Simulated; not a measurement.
# Ba2CuWO5, PBE +U: a self-consistent calculation at fixed positions

Program: an electronic-structure code (development build), plane waves with its own PAW datasets. The cell is a crystal's, with a point defect. It was generated, and needn't be a real material.

## Input

Lengths are in Å, energies in eV and positions fractional. Keys for the starting density, mixing and convergence are left out.

```yaml
crystal:
  lattice:
    - [0.049837, 5.41588, 0.105311]
    - [5.553685, 0.049837, -0.061956]
    - [2.849843, 2.651131, -4.371581]
  atoms:
    - { symbol: Ba, position: [0.754517, 0.248694, 0.496822] }
    - { symbol: Ba, position: [0.257045, 0.760595, 0.488782] }
    - { symbol: Cu, position: [0.002841, 0.000591, 0.999278] }
    - { symbol: W, position: [0.485977, 0.499288, 0.012235] }
    - { symbol: O, position: [0.249652, 0.266335, 0.995372] }
    - { symbol: O, position: [0.272313, 0.770346, 0.002192] }
    - { symbol: O, position: [0.771451, 0.727401, 0.998379] }
    - { symbol: O, position: [0.744442, 0.246575, 0.987035] }
    - { symbol: O, position: [0.285592, 0.283298, 0.43771] }
kpoints:
  mp_grid: { grid: [4, 4, 4], shift: [0.0, 0.5, 0.5] }
magnetization:
  spin_polarized: true
scf:
  occupations: { method: fermi_dirac }
hamiltonian:
  pseudopotentials: { kind: paw }
  xc: pbe
  hubbard:
    projectors: all-electron-ortho-atomic
    sites:
      - { species: Cu, l: d, u_eff: 3.69 }
      - { species: W, l: d, u_eff: 2.03 }
basis:
  ecutwfc: 420
```

## Result

- Free energy: -31748.2936 eV per cell, -3527.5882 eV per atom (its zero depends on the PAW datasets)
- Energy extrapolated to zero smearing: -31748.2513 eV per cell
- Valence electrons: 83
- k-points at the start of the run: 32
- Spin: collinear, with every site's spin moment under 0.01 μB

Electrons near each atom are the smooth valence density's integral over a sphere (radii in Å: Ba 1.40, Cu 1.40, W 1.40, O 0.95). The spheres may overlap, only waves up to 11 Å⁻¹ are summed, and the values aren't ionic charges.

| Atom | Electrons |
|---|---|
| Ba 1 | 7.41 |
| Ba 2 | 7.40 |
| Cu 3 | 19.15 |
| W 4 | 13.36 |
| O 5 | 5.74 |
| O 6 | 5.76 |
| O 7 | 5.71 |
| O 8 | 5.70 |
| O 9 | 5.75 |

Long-wave Fourier components of the smooth valence density, as its integral over the cell times exp(-iG·r), in electrons:

| h k l | d, Å | Re | Im |
|---|---|---|---|
| 0 1 1 | 4.741 | 5.58 | 5.95 |
| 1 0 0 | 4.688 | 5.15 | -6.35 |
| 0 1 0 | 4.645 | 5.45 | -5.43 |
| 1 0 1 | 4.530 | 4.97 | 4.93 |
| 0 0 1 | 4.390 | 31.2 | -2.65 |
| 1 1 1 | 3.912 | 19.8 | -0.58 |
| 1 -1 0 | 3.840 | 19.8 | -0.34 |
| 1 -1 -1 | 2.954 | 23.7 | 1.68 |
| 1 1 0 | 2.938 | 23.7 | 1.30 |
| 1 1 2 | 2.904 | 23.2 | -2.24 |
| 1 -1 1 | 2.831 | 22.7 | -2.36 |
| 0 2 1 | 2.776 | 14.2 | -0.57 |
| 2 0 1 | 2.706 | 13.7 | 1.34 |
| 1 0 -1 | 2.617 | 10.3 | 1.97 |

This state isn't known to be the ground state.
